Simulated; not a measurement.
# Sb4Y4, a composed functional: a self-consistent calculation at fixed positions

Program: an electronic-structure code (development build), plane waves with its own PAW datasets. The cell is strained, with displaced atoms. It was generated, and needn't be a real material.

## Input

Lengths are in Å, energies in eV and positions fractional. Keys for the starting density, mixing and convergence are left out.

```yaml
crystal:
  lattice:
    - [-6.011843, -0.005567, 0.012382]
    - [-0.012382, -0.027553, 6.04017]
    - [3.005297, 6.039027, 2.986342]
  atoms:
    - { symbol: Sb, position: [0.995646, 0.999101, 0.999906] }
    - { symbol: Sb, position: [0.49427, 0.503639, 0.99427] }
    - { symbol: Sb, position: [0.748279, 0.76344, 0.489054] }
    - { symbol: Sb, position: [0.245792, 0.246066, 0.4961] }
    - { symbol: "Y", position: [0.752047, 0.260025, 0.499472] }
    - { symbol: "Y", position: [0.22376, 0.759634, 0.475981] }
    - { symbol: "Y", position: [0.998719, 0.500356, 0.002382] }
    - { symbol: "Y", position: [0.487967, 0.993964, 0.008554] }
kpoints:
  mp_grid: { grid: [4, 4, 3], shift: [0.5, 0.5, 0.0] }
magnetization:
  spin_polarized: false
scf:
  occupations: { method: fermi_dirac, width: 0.0374 }
  lower_state_search: "off"
hamiltonian:
  pseudopotentials: { kind: paw }
  xc: { exchange: { b88: 0.65, rpw86: 0.35 }, correlation: lda }
basis:
  ecutwfc: 420
```

## Result

- Free energy: -41962.2970 eV per cell, -5245.2871 eV per atom (its zero depends on the PAW datasets)
- Energy extrapolated to zero smearing: -41962.2951 eV per cell
- Valence electrons: 104
- k-points at the start of the run: 24
- Spin: not polarised

Electrons near each atom are the smooth valence density's integral over a sphere (radii in Å: Sb 1.40, Y 1.40). The spheres may overlap, only waves up to 11 Å⁻¹ are summed, and the values aren't ionic charges.

| Atom | Electrons |
|---|---|
| Sb 1 | 13.51 |
| Sb 2 | 13.46 |
| Sb 3 | 13.49 |
| Sb 4 | 13.47 |
| Y 5 | 8.92 |
| Y 6 | 8.95 |
| Y 7 | 8.92 |
| Y 8 | 8.94 |

Long-wave Fourier components of the smooth valence density, as its integral over the cell times exp(-iG·r), in electrons:

| h k l | d, Å | Re | Im |
|---|---|---|---|
| 0 0 1 | 6.050 | 0.11 | -2.72 |
| 0 1 0 | 5.424 | 1.35 | 0.66 |
| 1 0 -1 | 5.388 | -0.96 | -0.53 |
| 0 1 1 | 5.385 | 0.44 | -0.07 |
| 1 0 0 | 5.380 | 1.70 | -0.57 |
| 1 1 0 | 4.270 | 0.02 | 0.12 |
| 1 -1 -1 | 4.252 | 0.01 | 0.49 |
| 1 1 -1 | 3.501 | 15.9 | -1.46 |
| 1 -1 0 | 3.487 | 16.0 | -0.19 |
| 1 1 1 | 3.476 | 16.0 | 0.13 |
| 1 -1 -2 | 3.470 | 15.9 | -1.77 |
| 0 1 -1 | 3.368 | -2.37 | 1.34 |
| 1 0 -2 | 3.352 | 0.42 | -0.28 |
| 1 0 1 | 3.346 | -1.61 | -0.88 |

This state isn't known to be the ground state.
